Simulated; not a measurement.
# Y2Co2O6, r2SCAN: a self-consistent calculation at fixed positions

Program: an electronic-structure code (development build), plane waves with its own PAW datasets. The cell is a known structure type with other elements put in, at an estimated volume. It was generated, and needn't be a real material.

## Input

Lengths are in Å, energies in eV and positions fractional. Keys for the starting density, mixing and convergence are left out.

```yaml
crystal:
  lattice:
    - [7.46871434, 0.0, 0.0]
    - [0.0, 3.73435717, 0.0]
    - [0.0, 0.0, 3.73435717]
  atoms:
    - { symbol: "Y", position: [0.0, 0.0, 0.0] }
    - { symbol: "Y", position: [0.5, 0.0, 0.0] }
    - { symbol: Co, position: [0.25, 0.5, 0.5], spin: 3.0 }
    - { symbol: Co, position: [0.75, 0.5, 0.5], spin: -3.0 }
    - { symbol: O, position: [0.25, 0.5, 0.0] }
    - { symbol: O, position: [0.75, 0.5, 0.0] }
    - { symbol: O, position: [0.0, 0.5, 0.5] }
    - { symbol: O, position: [0.5, 0.5, 0.5] }
    - { symbol: O, position: [0.25, 0.0, 0.5] }
    - { symbol: O, position: [0.75, 0.0, 0.5] }
kpoints:
  mp_grid: { grid: [3, 5, 5], shift: [0.5, 0.0, 0.0] }
magnetization:
  spin_polarized: true
scf:
  occupations: { method: fermi_dirac }
hamiltonian:
  pseudopotentials: { kind: paw }
  xc: r2scan
basis:
  ecutwfc: 500
```

## Result

- Free energy: -21402.3364 eV per cell, -2140.2336 eV per atom (its zero depends on the PAW datasets)
- Energy extrapolated to zero smearing: -21402.3273 eV per cell
- Valence electrons: 92
- k-points at the start of the run: 38 (the crystal's symmetry wasn't imposed)
- Spin: collinear, with every site's spin moment under 0.01 μB

Electrons near each atom are the smooth valence density's integral over a sphere (radii in Å: Y 1.40, Co 1.39, O 0.95). The spheres may overlap, only waves up to 11 Å⁻¹ are summed, and the values aren't ionic charges.

| Atom | Electrons |
|---|---|
| Y 1 | 8.65 |
| Y 2 | 8.65 |
| Co 3 | 18.32 |
| Co 4 | 18.32 |
| O 5 | 5.79 |
| O 6 | 5.79 |
| O 7 | 5.79 |
| O 8 | 5.79 |
| O 9 | 5.79 |
| O 10 | 5.79 |

Long-wave Fourier components of the smooth valence density, as its integral over the cell times exp(-iG·r), in electrons:

| h k l | d, Å | Re | Im |
|---|---|---|---|
| 0 0 1 | 3.734 | -24.5 | 0.00 |
| 0 1 0 | 3.734 | -24.5 | 0.00 |
| 2 0 0 | 3.734 | -24.6 | 0.00 |
| 0 1 1 | 2.641 | 23.8 | 0.00 |
| 0 1 -1 | 2.641 | 23.8 | 0.00 |
| 2 0 1 | 2.641 | 23.8 | 0.00 |
| 2 0 -1 | 2.641 | 23.8 | 0.00 |
| 2 1 0 | 2.641 | 23.8 | 0.00 |
| 2 -1 0 | 2.641 | 23.8 | 0.00 |
| 2 1 1 | 2.156 | 6.40 | 0.00 |
| 2 1 -1 | 2.156 | 6.40 | 0.00 |
| 2 -1 1 | 2.156 | 6.40 | 0.00 |
| 2 -1 -1 | 2.156 | 6.40 | 0.00 |
| 0 0 2 | 1.867 | 39.2 | 0.00 |

This state isn't known to be the ground state.
